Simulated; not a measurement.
# GdZn, PBE: a self-consistent calculation at fixed positions

Program: an electronic-structure code (development build), plane waves with its own PAW datasets. The cell is a known structure type with other elements put in, at an estimated volume. It was generated, and needn't be a real material.

## Input

Lengths are in Å, energies in eV and positions fractional. Keys for the starting density, mixing and convergence are left out.

```yaml
crystal:
  lattice:
    - [3.495103, 0.0, 0.0]
    - [0.0, 3.495103, 0.0]
    - [0.0, 0.0, 3.495103]
  atoms:
    - { symbol: Gd, position: [0.0, 0.0, 0.0] }
    - { symbol: Zn, position: [0.5, 0.5, 0.5] }
kpoints:
  mp_grid: { grid: [5, 5, 5], shift: [0.5, 0.5, 0.5] }
magnetization:
  spin_polarized: false
scf:
  occupations: { method: cold, width: 0.1345 }
  lower_state_search: "off"
hamiltonian:
  pseudopotentials: { kind: paw }
  xc: pbe
basis:
  ecutwfc: 420
```

## Result

- Free energy: -12644.5287 eV per cell, -6322.2644 eV per atom (its zero depends on the PAW datasets)
- Energy extrapolated to zero smearing: -12644.5136 eV per cell
- Valence electrons: 30
- k-points at the start of the run: 10
- Spin: not polarised

Electrons near each atom are the smooth valence density's integral over a sphere (radii in Å: Gd 1.40, Zn 1.40). The spheres may overlap, only waves up to 11 Å⁻¹ are summed, and the values aren't ionic charges.

| Atom | Electrons |
|---|---|
| Gd 1 | 15.88 |
| Zn 2 | 11.32 |

Long-wave Fourier components of the smooth valence density, as its integral over the cell times exp(-iG·r), in electrons:

| h k l | d, Å | Re | Im |
|---|---|---|---|
| 0 0 1 | 3.495 | 2.67 | 0.00 |
| 0 1 0 | 3.495 | 2.67 | 0.00 |
| 1 0 0 | 3.495 | 2.67 | 0.00 |
| 0 1 1 | 2.471 | 16.2 | 0.00 |
| 0 1 -1 | 2.471 | 16.2 | 0.00 |
| 1 0 1 | 2.471 | 16.2 | 0.00 |
| 1 0 -1 | 2.471 | 16.2 | 0.00 |
| 1 1 0 | 2.471 | 16.2 | 0.00 |
| 1 -1 0 | 2.471 | 16.2 | 0.00 |
| 1 1 1 | 2.018 | 0.45 | 0.00 |
| 1 1 -1 | 2.018 | 0.45 | 0.00 |
| 1 -1 1 | 2.018 | 0.45 | 0.00 |
| 1 -1 -1 | 2.018 | 0.45 | 0.00 |
| 0 0 2 | 1.748 | 10.8 | 0.00 |

A later search on this cell and these settings reached a state 1.1 meV per atom lower, so the state above isn't the ground state.
